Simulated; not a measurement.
# Ti2O2Cl2, B3LYP5: a self-consistent calculation at fixed positions

Program: an electronic-structure code (development build), plane waves with its own PAW datasets. The cell is a known structure type with other elements put in, at an estimated volume. It was generated, and needn't be a real material.

## Input

Lengths are in Å, energies in eV and positions fractional. Keys for the starting density, mixing and convergence are left out.

```yaml
crystal:
  lattice:
    - [3.646652, 0.0, 0.0]
    - [0.0, 3.35777, 0.0]
    - [0.0, 0.0, 8.212911]
  atoms:
    - { symbol: Ti, position: [0.25, 0.75, 0.1108], spin: -1.0 }
    - { symbol: Ti, position: [0.75, 0.25, 0.8892], spin: 1.0 }
    - { symbol: O, position: [0.25, 0.25, 0.945], spin: 0.0 }
    - { symbol: O, position: [0.75, 0.75, 0.055], spin: 0.0 }
    - { symbol: Cl, position: [0.25, 0.25, 0.328], spin: 0.0 }
    - { symbol: Cl, position: [0.75, 0.75, 0.672], spin: 0.0 }
kpoints:
  mp_grid: { grid: [5, 5, 3], shift: [0, 0, 0] }
magnetization:
  spin_polarized: true
scf:
  occupations: { method: cold, width: 0.1082 }
hamiltonian:
  pseudopotentials: { kind: paw }
  xc: b3lyp5
basis:
  ecutwfc: 420
```

## Result

- Free energy: -8318.8917 eV per cell, -1386.4820 eV per atom (its zero depends on the PAW datasets)
- Energy extrapolated to zero smearing: -8318.8917 eV per cell
- Valence electrons: 50
- k-points at the start of the run: 18
- Spin: collinear
- Total spin moment of the cell: about 0.0 μB

Electrons near each atom are the smooth valence density's integral over a sphere (radii in Å: Ti 1.40, O 0.95, Cl 1.28). The spheres may overlap, only waves up to 11 Å⁻¹ are summed, and the values aren't ionic charges. The spin moments are the program's own, from other spheres that don't overlap.

| Atom | Electrons | Spin moment, μB |
|---|---|---|
| Ti 1 | 11.56 | -0.66 |
| Ti 2 | 11.56 | 0.66 |
| O 3 | 5.90 | -0.03 |
| O 4 | 5.90 | 0.03 |
| Cl 5 | 6.27 | -0.01 |
| Cl 6 | 6.27 | 0.01 |

Long-wave Fourier components of the smooth valence density, as its integral over the cell times exp(-iG·r), in electrons:

| h k l | d, Å | Re | Im |
|---|---|---|---|
| 0 0 1 | 8.213 | 21.6 | 0.00 |
| 0 0 2 | 4.106 | 5.66 | 0.00 |
| 1 0 1 | 3.333 | -13.9 | 0.00 |
| 1 0 -1 | 3.333 | 13.9 | 0.00 |
| 0 1 1 | 3.108 | 6.00 | 0.00 |
| 0 1 -1 | 3.108 | -6.00 | 0.00 |
| 0 0 3 | 2.738 | 3.87 | 0.00 |
| 1 0 2 | 2.727 | -2.89 | 0.00 |
| 1 0 -2 | 2.727 | 2.89 | 0.00 |
| 0 1 2 | 2.599 | 22.4 | 0.00 |
| 0 1 -2 | 2.599 | -22.4 | 0.00 |
| 1 1 0 | 2.470 | -0.55 | 0.00 |
| 1 -1 0 | 2.470 | 0.55 | 0.00 |
| 1 1 1 | 2.365 | 4.03 | 0.00 |

This state isn't known to be the ground state. A hybrid can settle in a wrong state on a partly filled d or f shell, so these values are doubtful.
